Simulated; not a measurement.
# AgFeO2, PBE +U: a self-consistent calculation at fixed positions

Program: an electronic-structure code (development build), plane waves with its own PAW datasets. The cell is a crystal's, with a point defect. It was generated, and needn't be a real material.

## Input

Lengths are in Å, energies in eV and positions fractional. Keys for the starting density, mixing and convergence are left out.

```yaml
crystal:
  lattice:
    - [3.096329, 0.028721, 0.031537]
    - [-1.523291, 2.666624, 0.022366]
    - [-1.475571, 0.969081, 6.09319]
  atoms:
    - { symbol: Ag, position: [0.987726, 0.003955, 0.9943] }
    - { symbol: Fe, position: [0.097668, 0.854983, 0.349721] }
    - { symbol: O, position: [0.885301, 0.087576, 0.662816] }
    - { symbol: O, position: [0.488782, 0.528177, 0.492146] }
kpoints:
  mp_grid: { grid: [7, 7, 3], shift: [0.0, 0.5, 0.0] }
magnetization:
  spin_polarized: true
scf:
  occupations: { method: fermi_dirac, width: 0.0709 }
hamiltonian:
  pseudopotentials: { kind: paw }
  xc: pbe
  hubbard:
    projectors: atomic
    sites: [{ species: Fe, l: d, u: 5.51, j: 0.47 }]
basis:
  ecutwfc: 420
```

## Result

- Free energy: -13195.8244 eV per cell, -3298.9561 eV per atom (its zero depends on the PAW datasets)
- Energy extrapolated to zero smearing: -13195.8073 eV per cell
- Valence electrons: 47
- k-points at the start of the run: 74
- Spin: collinear
- Total spin moment of the cell: about 2.7 μB

Electrons near each atom are the smooth valence density's integral over a sphere (radii in Å: Ag 1.40, Fe 1.40, O 0.95). The spheres may overlap, only waves up to 11 Å⁻¹ are summed, and the values aren't ionic charges. The spin moments are the program's own, from other spheres that don't overlap.

| Atom | Electrons | Spin moment, μB |
|---|---|---|
| Ag 1 | 18.31 | 0.03 |
| Fe 2 | 15.98 | 3.10 |
| O 3 | 5.39 | -0.78 |
| O 4 | 5.60 | -0.10 |

Eigenvalues of the Hubbard occupation matrices (spin up; spin down):

- Fe 2 3d: 0.97 0.98 0.98 1.00 1.00; 0.08 0.09 0.27 0.28 0.89

Long-wave Fourier components of the smooth valence density, as its integral over the cell times exp(-iG·r), in electrons:

| h k l | d, Å | Re | Im |
|---|---|---|---|
| 0 0 1 | 6.093 | 0.06 | -6.58 |
| 0 0 2 | 3.047 | 11.5 | 8.09 |
| 1 0 0 | 2.685 | 19.1 | -2.87 |
| 0 1 0 | 2.641 | 17.2 | 6.66 |
| 1 -1 -1 | 2.631 | 18.2 | 3.57 |
| 0 1 1 | 2.592 | 18.1 | -6.40 |
| 1 0 -1 | 2.569 | 15.6 | 7.04 |
| 1 -1 0 | 2.556 | 16.3 | -4.57 |
| 1 0 1 | 2.359 | 1.15 | -0.55 |
| 1 -1 -2 | 2.296 | 0.82 | 2.81 |
| 0 1 -1 | 2.283 | 0.75 | -2.60 |
| 0 1 2 | 2.192 | -5.43 | 1.91 |
| 1 -1 1 | 2.154 | -4.57 | 4.35 |
| 1 0 -2 | 2.140 | -4.31 | -3.91 |

This state isn't known to be the ground state.
